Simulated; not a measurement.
# EuPdCaMg2Sb2, r2SCAN: a self-consistent calculation at fixed positions

Program: an electronic-structure code (development build), plane waves with its own PAW datasets. The cell is a stack of two films. It was generated, and needn't be a real material.

## Input

Lengths are in Å, energies in eV and positions fractional. Keys for the starting density, mixing and convergence are left out.

```yaml
crystal:
  lattice:
    - [4.128704, 0.003698, -0.018155]
    - [-2.067554, -3.570924, 0.006032]
    - [-0.05414, 0.010489, 12.37796]
  atoms:
    - { symbol: Eu, position: [0.549474, 0.529676, 0.15348], spin: 7.0 }
    - { symbol: Pd, position: [0.884994, 0.189306, 0.059636], spin: 1.0 }
    - { symbol: Ca, position: [0.398909, 0.439468, 0.600728] }
    - { symbol: Mg, position: [0.701164, 0.077954, 0.34331] }
    - { symbol: Mg, position: [0.037824, 0.725758, 0.871355] }
    - { symbol: Sb, position: [0.744627, 0.105995, 0.778528] }
    - { symbol: Sb, position: [0.073696, 0.750655, 0.418837] }
kpoints:
  mp_grid: { grid: [5, 5, 2], shift: [0.0, 0.0, 0.5] }
magnetization:
  spin_polarized: true
scf:
  occupations: { method: cold, width: 0.0625 }
hamiltonian:
  pseudopotentials: { kind: paw }
  xc: r2scan
basis:
  ecutwfc: 500
```

## Result

- Free energy: -34440.6346 eV per cell, -4920.0907 eV per atom (its zero depends on the PAW datasets)
- Energy extrapolated to zero smearing: -34440.6359 eV per cell
- Valence electrons: 95
- k-points at the start of the run: 25
- Spin: collinear
- Total spin moment of the cell: about 7.1 μB

Electrons near each atom are the smooth valence density's integral over a sphere (radii in Å: Eu 1.40, Pd 1.40, Ca 1.40, Mg 1.40, Sb 1.40). The spheres may overlap, only waves up to 11 Å⁻¹ are summed, and the values aren't ionic charges. The spin moments are the program's own, from other spheres that don't overlap.

| Atom | Electrons | Spin moment, μB |
|---|---|---|
| Eu 1 | 15.01 | 6.70 |
| Pd 2 | 17.41 | -0.03 |
| Ca 3 | 8.37 | 0.00 |
| Mg 4 | 9.27 | 0.01 |
| Mg 5 | 9.04 | 0.01 |
| Sb 6 | 13.37 | -0.02 |
| Sb 7 | 13.45 | -0.01 |

Long-wave Fourier components of the smooth valence density, as its integral over the cell times exp(-iG·r), in electrons:

| h k l | d, Å | Re | Im |
|---|---|---|---|
| 0 0 1 | 12.378 | 9.19 | -8.04 |
| 0 0 2 | 6.189 | -0.06 | 0.44 |
| 0 0 3 | 4.126 | -7.95 | -26.6 |
| 1 -1 0 | 3.577 | -6.72 | 9.65 |
| 1 0 0 | 3.571 | 8.15 | 19.5 |
| 0 1 0 | 3.569 | 1.71 | -4.75 |
| 1 -1 -1 | 3.442 | 1.02 | 16.2 |
| 1 0 -1 | 3.439 | 2.26 | 8.89 |
| 0 1 -1 | 3.431 | -1.29 | -15.8 |
| 1 -1 1 | 3.430 | 0.98 | 5.33 |
| 0 1 1 | 3.428 | 1.13 | -6.00 |
| 1 0 1 | 3.423 | 8.91 | 17.6 |
| 1 -1 -2 | 3.106 | -13.8 | 21.5 |
| 1 0 -2 | 3.104 | 12.9 | -28.7 |

This state isn't known to be the ground state.
